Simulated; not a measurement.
# Rb2Cl6Pt, a composed functional: a self-consistent calculation at fixed positions

Program: an electronic-structure code (development build), plane waves with its own PAW datasets. The cell is a crystal's, with a point defect. It was generated, and needn't be a real material.

## Input

Lengths are in Å, energies in eV and positions fractional. Keys for the starting density, mixing and convergence are left out.

```yaml
crystal:
  lattice:
    - [0.012126, 5.011684, 4.967689]
    - [5.040167, -0.019094, 4.998909]
    - [5.027065, 5.029802, -0.005992]
  atoms:
    - { symbol: Rb, position: [0.259958, 0.24316, 0.24981] }
    - { symbol: Rb, position: [0.731435, 0.776896, 0.764185] }
    - { symbol: Cl, position: [0.005953, 0.003404, 0.002556] }
    - { symbol: Cl, position: [0.785818, 0.25342, 0.185342] }
    - { symbol: Cl, position: [0.232852, 0.773936, 0.229234] }
    - { symbol: Cl, position: [0.286049, 0.731169, 0.739608] }
    - { symbol: Cl, position: [0.696553, 0.288057, 0.808373] }
    - { symbol: Cl, position: [0.26988, 0.243244, 0.763572] }
    - { symbol: Pt, position: [0.751582, 0.774863, 0.276369] }
kpoints:
  mp_grid: { grid: [2, 2, 2], shift: [0, 0, 0] }
magnetization:
  spin_polarized: false
scf:
  occupations: { method: gaussian, width: 0.224 }
hamiltonian:
  pseudopotentials: { kind: paw }
  xc:
    exchange: pbe
    correlation: pbe
    exx: { coeff: 0.291, omega: 0.175 }
basis:
  ecutwfc: 420
```

## Result

The hybrid ran on the mesh above. Its free energy and density were then corrected to a 3×3×3 mesh, by adding the change that a PBE run showed between the two meshes.

- Free energy: -25548.3106 eV per cell, -2838.7012 eV per atom (its zero depends on the PAW datasets)
- Valence electrons: 78
- k-points at the start of the run: 8
- Spin: not polarised

Electrons near each atom are the smooth valence density's integral over a sphere (radii in Å: Rb 1.40, Cl 1.28, Pt 1.40). The spheres may overlap, only waves up to 11 Å⁻¹ are summed, and the values aren't ionic charges.

| Atom | Electrons |
|---|---|
| Rb 1 | 7.46 |
| Rb 2 | 7.45 |
| Cl 3 | 6.10 |
| Cl 4 | 6.15 |
| Cl 5 | 6.11 |
| Cl 6 | 6.11 |
| Cl 7 | 6.11 |
| Cl 8 | 6.22 |
| Pt 9 | 16.74 |

Long-wave Fourier components of the smooth valence density, as its integral over the cell times exp(-iG·r), in electrons:

| h k l | d, Å | Re | Im |
|---|---|---|---|
| 0 1 0 | 5.815 | 8.43 | 9.29 |
| 0 0 1 | 5.795 | 8.93 | -9.17 |
| 1 1 1 | 5.785 | 12.0 | 8.54 |
| 1 0 0 | 5.767 | 2.39 | 9.03 |
| 1 0 1 | 5.030 | 12.3 | -4.86 |
| 0 1 1 | 5.027 | 11.6 | -10.1 |
| 1 1 0 | 4.986 | -6.55 | 1.64 |
| 1 -1 0 | 3.556 | 14.4 | 0.77 |
| 1 1 2 | 3.556 | 13.6 | -9.31 |
| 0 1 -1 | 3.554 | -3.17 | -1.59 |
| 1 2 1 | 3.549 | -2.24 | 1.53 |
| 1 0 -1 | 3.531 | -3.04 | 5.38 |
| 2 1 1 | 3.528 | -2.21 | 2.11 |
| 1 -1 1 | 3.038 | 0.54 | -7.91 |

This state isn't known to be the ground state.
